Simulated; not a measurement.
# Bi4O10Ge2, a composed functional: a self-consistent calculation at fixed positions

Program: an electronic-structure code (development build), plane waves with its own PAW datasets. The cell is strained, with displaced atoms. It was generated, and needn't be a real material.

## Input

Lengths are in Å, energies in eV and positions fractional. Keys for the starting density, mixing and convergence are left out.

```yaml
crystal:
  lattice:
    - [-0.053302, 5.598451, 0.038407]
    - [8.194171, -2.875239, -0.035706]
    - [0.011325, -0.037589, -5.535302]
  atoms:
    - { symbol: Bi, position: [0.385465, 0.330746, 0.744911] }
    - { symbol: Bi, position: [0.623374, 0.666253, 0.246385] }
    - { symbol: Bi, position: [0.047413, 0.660774, 0.750495] }
    - { symbol: Bi, position: [0.948188, 0.332806, 0.245188] }
    - { symbol: O, position: [0.581119, 0.003871, 0.468202] }
    - { symbol: O, position: [0.426671, 0.002245, 0.98361] }
    - { symbol: O, position: [0.264099, 0.191257, 0.337919] }
    - { symbol: O, position: [0.739834, 0.812847, 0.825335] }
    - { symbol: O, position: [0.065474, 0.8068, 0.330969] }
    - { symbol: O, position: [0.936325, 0.190912, 0.841929] }
    - { symbol: Ge, position: [0.688491, 0.996568, 0.793051] }
    - { symbol: Ge, position: [0.309216, 0.998312, 0.280167] }
    - { symbol: O, position: [0.729806, 0.506895, 0.531601] }
    - { symbol: O, position: [0.257061, 0.487446, 0.026605] }
    - { symbol: O, position: [0.235411, 0.495791, 0.517696] }
    - { symbol: O, position: [0.778242, 0.505363, 0.022973] }
kpoints:
  mp_grid: { grid: [4, 3, 3], shift: [0.5, 0.0, 0.5] }
magnetization:
  spin_polarized: false
scf:
  occupations: { method: fermi_dirac }
  lower_state_search: "off"
hamiltonian:
  pseudopotentials: { kind: paw }
  xc: { exchange: { slater: 0.65, b88: 0.35 }, correlation: pbe }
basis:
  ecutwfc: 420
```

## Result

- Free energy: -62577.9460 eV per cell, -3911.1216 eV per atom (its zero depends on the PAW datasets)
- Energy extrapolated to zero smearing: -62577.9460 eV per cell
- Valence electrons: 148
- k-points at the start of the run: 18
- Spin: not polarised

Electrons near each atom are the smooth valence density's integral over a sphere (radii in Å: Bi 1.40, O 0.95, Ge 1.40). The spheres may overlap, only waves up to 11 Å⁻¹ are summed, and the values aren't ionic charges.

| Atom | Electrons |
|---|---|
| Bi 1 | 12.57 |
| Bi 2 | 12.58 |
| Bi 3 | 12.61 |
| Bi 4 | 12.62 |
| O 5 | 5.66 |
| O 6 | 5.72 |
| O 7 | 5.59 |
| O 8 | 5.65 |
| O 9 | 5.62 |
| O 10 | 5.60 |
| Ge 11 | 14.39 |
| Ge 12 | 14.52 |
| O 13 | 5.59 |
| O 14 | 5.57 |
| O 15 | 5.55 |
| O 16 | 5.58 |

Long-wave Fourier components of the smooth valence density, as the integral over the cell of the density times exp(-iG·r), in electrons:

| h k l | d, Å | Re | Im |
|---|---|---|---|
| 0 1 0 | 8.166 | -4.17 | -0.42 |
| 0 0 1 | 5.535 | 1.24 | -0.77 |
| 1 -1 0 | 5.326 | -3.87 | -0.46 |
| 1 0 0 | 5.265 | -3.59 | 0.79 |
| 0 1 1 | 4.590 | 0.83 | -1.00 |
| 0 1 -1 | 4.574 | 0.95 | 0.47 |
| 0 2 0 | 4.083 | 17.5 | 0.09 |
| 1 -2 0 | 3.940 | -27.7 | 0.58 |
| 1 1 0 | 3.866 | -29.7 | 0.52 |
| 1 -1 -1 | 3.865 | 10.5 | 6.72 |
| 1 0 -1 | 3.837 | 13.3 | 7.44 |
| 1 -1 1 | 3.811 | -13.6 | 8.30 |
| 1 0 1 | 3.793 | -11.2 | 7.11 |
| 0 2 1 | 3.292 | 0.82 | 0.39 |

This state isn't known to be the ground state.
